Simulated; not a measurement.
# GdSb, a composed functional: a self-consistent calculation at fixed positions

Program: an electronic-structure code (development build), plane waves with its own PAW datasets. The cell is a known structure type with other elements put in, at an estimated volume. It was generated, and needn't be a real material.

## Input

Lengths are in Å, energies in eV and positions fractional. Keys for the starting density, mixing and convergence are left out.

```yaml
crystal:
  lattice:
    - [0.0, 3.106486, 3.106486]
    - [3.106486, 0.0, 3.106486]
    - [3.106486, 3.106486, 0.0]
  atoms:
    - { symbol: Gd, position: [0.0, 0.0, 0.0], spin: 7.0 }
    - { symbol: Sb, position: [0.5, 0.5, 0.5] }
kpoints:
  mp_grid: { grid: [3, 3, 3], shift: [0, 0, 0] }
magnetization:
  spin_polarized: true
scf:
  occupations: { method: cold, width: 0.0117 }
hamiltonian:
  pseudopotentials: { kind: paw }
  xc:
    exchange: pbe
    correlation: pbe
    exx: { coeff: 0.481, omega: 0.211 }
basis:
  ecutwfc: 420
```

## Result

The hybrid ran on the mesh above. Its free energy and density were then corrected to a 5×5×5 mesh, by adding the change that a PBE run showed between the two meshes.

- Free energy: -15833.2462 eV per cell, -7916.6231 eV per atom (its zero depends on the PAW datasets)
- Valence electrons: 33
- k-points at the start of the run: 4
- Spin: collinear
- Total spin moment of the cell: about 7.0 μB

Electrons near each atom are the smooth valence density's integral over a sphere (radii in Å: Gd 1.40, Sb 1.40). The spheres may overlap, only waves up to 11 Å⁻¹ are summed, and the values aren't ionic charges. The spin moments are the program's own, from other spheres that don't overlap.

| Atom | Electrons | Spin moment, μB |
|---|---|---|
| Gd 1 | 15.56 | 7.13 |
| Sb 2 | 13.34 | -0.08 |

Long-wave Fourier components of the smooth valence density, as its integral over the cell times exp(-iG·r), in electrons:

| h k l | d, Å | Re | Im |
|---|---|---|---|
| 0 0 1 | 3.587 | 1.56 | 0.00 |
| 0 1 0 | 3.587 | 1.56 | 0.00 |
| 1 0 0 | 3.587 | 1.56 | 0.00 |
| 1 1 1 | 3.587 | 1.56 | 0.00 |
| 0 1 1 | 3.107 | 19.8 | 0.00 |
| 1 0 1 | 3.107 | 19.8 | 0.00 |
| 1 1 0 | 3.107 | 19.8 | 0.00 |
| 0 1 -1 | 2.197 | 13.9 | 0.00 |
| 1 0 -1 | 2.197 | 13.9 | 0.00 |
| 1 1 2 | 2.197 | 13.9 | 0.00 |
| 1 2 1 | 2.197 | 13.9 | 0.00 |
| 1 -1 0 | 2.197 | 13.9 | 0.00 |
| 2 1 1 | 2.197 | 13.9 | 0.00 |
| 0 1 2 | 1.873 | 0.58 | 0.00 |

This state isn't known to be the ground state.
